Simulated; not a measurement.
# B4U2, PBE: a self-consistent calculation at fixed positions

Program: an electronic-structure code (development build), plane waves with its own PAW datasets. The cell matches entry 1510847 of the Crystallography Open Database, at 1.009 times its volume per atom.

## Input

Lengths are in Å, energies in eV and positions fractional. Keys for the starting density, mixing and convergence are left out.

```yaml
crystal:
  lattice:
    - [3.13934501, 0.0, 0.0]
    - [-1.56967251, 2.71875302, 0.0]
    - [0.0, 0.0, 8.00181933]
  atoms:
    - { symbol: B, position: [0.3333, 0.6667, 0.25] }
    - { symbol: B, position: [0.3333, 0.6667, 0.75] }
    - { symbol: B, position: [0.6666, 0.3333, 0.25] }
    - { symbol: B, position: [0.6666, 0.3333, 0.75] }
    - { symbol: U, position: [0.0, 0.0, 0.0], spin: 2.0 }
    - { symbol: U, position: [0.0, 0.0, 0.5], spin: -2.0 }
kpoints:
  mp_grid: { grid: [7, 7, 3], shift: [0.0, 0.0, 0.0] }
magnetization:
  spin_polarized: true
scf:
  occupations: { method: fermi_dirac }
hamiltonian:
  pseudopotentials: { kind: paw }
  xc: pbe
basis:
  ecutwfc: 420
```

## Result

- Free energy: -28808.2677 eV per cell, -4801.3780 eV per atom (its zero depends on the PAW datasets)
- Energy extrapolated to zero smearing: -28808.1534 eV per cell
- Valence electrons: 40
- k-points at the start of the run: 32
- Spin: collinear
- Total spin moment of the cell: about 0.0 μB

Electrons near each atom are the smooth valence density's integral over a sphere (radii in Å: B 1.15, U 1.40). The spheres may overlap, only waves up to 11 Å⁻¹ are summed, and the values aren't ionic charges. The spin moments are the program's own, from other spheres that don't overlap.

| Atom | Electrons | Spin moment, μB |
|---|---|---|
| B 1 | 3.23 | 0.00 |
| B 2 | 3.23 | 0.00 |
| B 3 | 3.23 | 0.00 |
| B 4 | 3.23 | 0.00 |
| U 5 | 11.22 | 0.17 |
| U 6 | 11.22 | -0.17 |

Long-wave Fourier components of the smooth valence density, as the integral over the cell of the density times exp(-iG·r), in electrons:

| h k l | d, Å | Re | Im |
|---|---|---|---|
| 0 0 2 | 4.001 | 8.24 | 0.00 |
| 0 1 0 | 2.719 | 6.49 | 0.00 |
| 1 0 0 | 2.719 | 6.49 | 0.00 |
| 1 -1 0 | 2.719 | 6.49 | 0.00 |
| 0 1 2 | 2.249 | 7.14 | 0.00 |
| 0 1 -2 | 2.249 | 7.14 | 0.00 |
| 1 0 2 | 2.249 | 7.14 | 0.00 |
| 1 0 -2 | 2.249 | 7.14 | 0.00 |
| 1 -1 2 | 2.249 | 7.14 | 0.00 |
| 1 -1 -2 | 2.249 | 7.14 | 0.00 |
| 0 0 4 | 2.001 | 5.86 | 0.00 |
| 0 1 4 | 1.611 | 0.92 | 0.00 |
| 0 1 -4 | 1.611 | 0.92 | 0.00 |
| 1 0 4 | 1.611 | 0.92 | 0.00 |

This state isn't known to be the ground state. An open f shell has many self-consistent states, and a run often ends in a higher one.
